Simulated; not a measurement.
# Ag3SI, a composed functional: a self-consistent calculation at fixed positions

Program: an electronic-structure code (development build), plane waves with its own PAW datasets. The cell is strained, with displaced atoms. It was generated, and needn't be a real material.

## Input

Lengths are in Å, energies in eV and positions fractional. Keys for the starting density, mixing and convergence are left out.

```yaml
crystal:
  lattice:
    - [4.837071, -0.031511, 0.044002]
    - [-0.031511, 4.88984, 0.038615]
    - [0.044002, 0.038615, 4.783464]
  atoms:
    - { symbol: Ag, position: [0.469967, 0.504626, 0.010073] }
    - { symbol: Ag, position: [0.976722, 0.481794, 0.505857] }
    - { symbol: Ag, position: [0.459055, 0.98119, 0.522398] }
    - { symbol: S, position: [0.483015, 0.536888, 0.498383] }
    - { symbol: I, position: [0.982703, 0.028756, 0.999534] }
kpoints:
  mp_grid: { grid: [4, 4, 4], shift: [0.0, 0.5, 0.0] }
magnetization:
  spin_polarized: false
scf:
  occupations: { method: fermi_dirac, width: 0.033 }
  lower_state_search: "off"
hamiltonian:
  pseudopotentials: { kind: paw }
  xc: { exchange: r2scan, correlation: pbesol }
basis:
  ecutwfc: 500
```

## Result

- Free energy: -31284.1348 eV per cell, -6256.8270 eV per atom (its zero depends on the PAW datasets)
- Energy extrapolated to zero smearing: -31284.1348 eV per cell
- Valence electrons: 80
- k-points at the start of the run: 32
- Spin: not polarised

Electrons near each atom are the smooth valence density's integral over a sphere (radii in Å: Ag 1.40, S 1.32, I 1.40). The spheres may overlap, only waves up to 11 Å⁻¹ are summed, and the values aren't ionic charges.

| Atom | Electrons |
|---|---|
| Ag 1 | 18.08 |
| Ag 2 | 18.04 |
| Ag 3 | 18.13 |
| S 4 | 5.81 |
| I 5 | 15.11 |

Long-wave Fourier components of the smooth valence density, as its integral over the cell times exp(-iG·r), in electrons:

| h k l | d, Å | Re | Im |
|---|---|---|---|
| 0 1 0 | 4.889 | -6.88 | -0.89 |
| 1 0 0 | 4.836 | -6.15 | -3.72 |
| 0 0 1 | 4.782 | -6.57 | 1.80 |
| 1 -1 0 | 3.461 | -0.10 | 4.98 |
| 0 1 1 | 3.447 | 0.50 | -0.08 |
| 1 0 1 | 3.432 | 0.70 | 0.00 |
| 1 1 0 | 3.416 | 1.89 | -7.64 |
| 0 1 -1 | 3.392 | 0.69 | -4.75 |
| 1 0 -1 | 3.370 | 0.12 | 0.86 |
| 1 1 1 | 2.812 | 42.7 | 6.27 |
| 1 -1 1 | 2.806 | 42.9 | 3.69 |
| 1 -1 -1 | 2.801 | 42.1 | 9.40 |
| 1 1 -1 | 2.748 | 40.3 | 11.6 |
| 0 2 0 | 2.445 | 40.6 | 0.71 |

This state isn't known to be the ground state.
